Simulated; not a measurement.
# La4I2Re4, a composed functional: a self-consistent calculation at fixed positions

Program: an electronic-structure code (development build), plane waves with its own PAW datasets. The cell is a known structure type with other elements put in, then strained and with its atoms displaced. It was generated, and needn't be a real material.

## Input

Lengths are in Å, energies in eV and positions fractional. Keys for the starting density, mixing and convergence are left out.

```yaml
crystal:
  lattice:
    - [4.259306, 0.101666, -0.038994]
    - [-2.041608, 3.512395, -0.086999]
    - [-0.170996, -0.539255, 18.428393]
  atoms:
    - { symbol: La, position: [0.998297, 0.977596, 0.392347] }
    - { symbol: La, position: [0.995976, 0.002833, 0.890472] }
    - { symbol: La, position: [0.998379, 0.017352, 0.108877] }
    - { symbol: La, position: [0.010946, 0.009463, 0.611555] }
    - { symbol: I, position: [0.659442, 0.326848, 0.251185] }
    - { symbol: I, position: [0.323862, 0.666753, 0.748987] }
    - { symbol: Re, position: [0.673455, 0.343909, 0.502796] }
    - { symbol: Re, position: [0.331658, 0.675175, 0.002368] }
    - { symbol: Re, position: [0.662417, 0.354682, 0.997761] }
    - { symbol: Re, position: [0.335028, 0.664985, 0.496454] }
kpoints:
  mp_grid: { grid: [5, 5, 1], shift: [0.0, 0.5, 0.5] }
magnetization:
  spin_polarized: false
scf:
  occupations: { method: fermi_dirac, width: 0.0734 }
  lower_state_search: "off"
hamiltonian:
  pseudopotentials: { kind: paw }
  xc: { exchange: r2scan, correlation: pbesol }
basis:
  ecutwfc: 500
```

## Result

- Free energy: -83753.3679 eV per cell, -8375.3368 eV per atom (its zero depends on the PAW datasets)
- Energy extrapolated to zero smearing: -83753.3172 eV per cell
- Valence electrons: 138
- k-points at the start of the run: 13
- Spin: not polarised

Electrons near each atom are the smooth valence density's integral over a sphere (radii in Å: La 1.40, I 1.40, Re 1.40). The spheres may overlap, only waves up to 11 Å⁻¹ are summed, and the values aren't ionic charges.

| Atom | Electrons |
|---|---|
| La 1 | 8.28 |
| La 2 | 8.26 |
| La 3 | 8.27 |
| La 4 | 8.25 |
| I 5 | 15.17 |
| I 6 | 15.17 |
| Re 7 | 14.17 |
| Re 8 | 14.19 |
| Re 9 | 14.19 |
| Re 10 | 14.18 |

Long-wave Fourier components of the smooth valence density, as its integral over the cell times exp(-iG·r), in electrons:

| h k l | d, Å | Re | Im |
|---|---|---|---|
| 0 0 1 | 18.402 | -0.20 | 0.15 |
| 0 0 2 | 9.201 | 32.0 | 0.07 |
| 0 0 3 | 6.134 | 0.76 | -0.53 |
| 0 0 4 | 4.601 | 47.6 | 0.64 |
| 1 0 0 | 3.731 | -10.0 | -0.67 |
| 1 0 -1 | 3.689 | -20.5 | -1.30 |
| 0 0 5 | 3.680 | -0.82 | -1.03 |
| 1 0 1 | 3.625 | 19.6 | 1.14 |
| 1 -1 0 | 3.577 | -9.83 | -1.30 |
| 0 1 0 | 3.556 | -11.5 | 0.81 |
| 0 1 -1 | 3.530 | 19.3 | 0.12 |
| 1 -1 1 | 3.522 | -18.5 | -0.20 |
| 1 0 -2 | 3.513 | -3.25 | 0.77 |
| 1 -1 -1 | 3.501 | 19.6 | 0.64 |

This state isn't known to be the ground state.
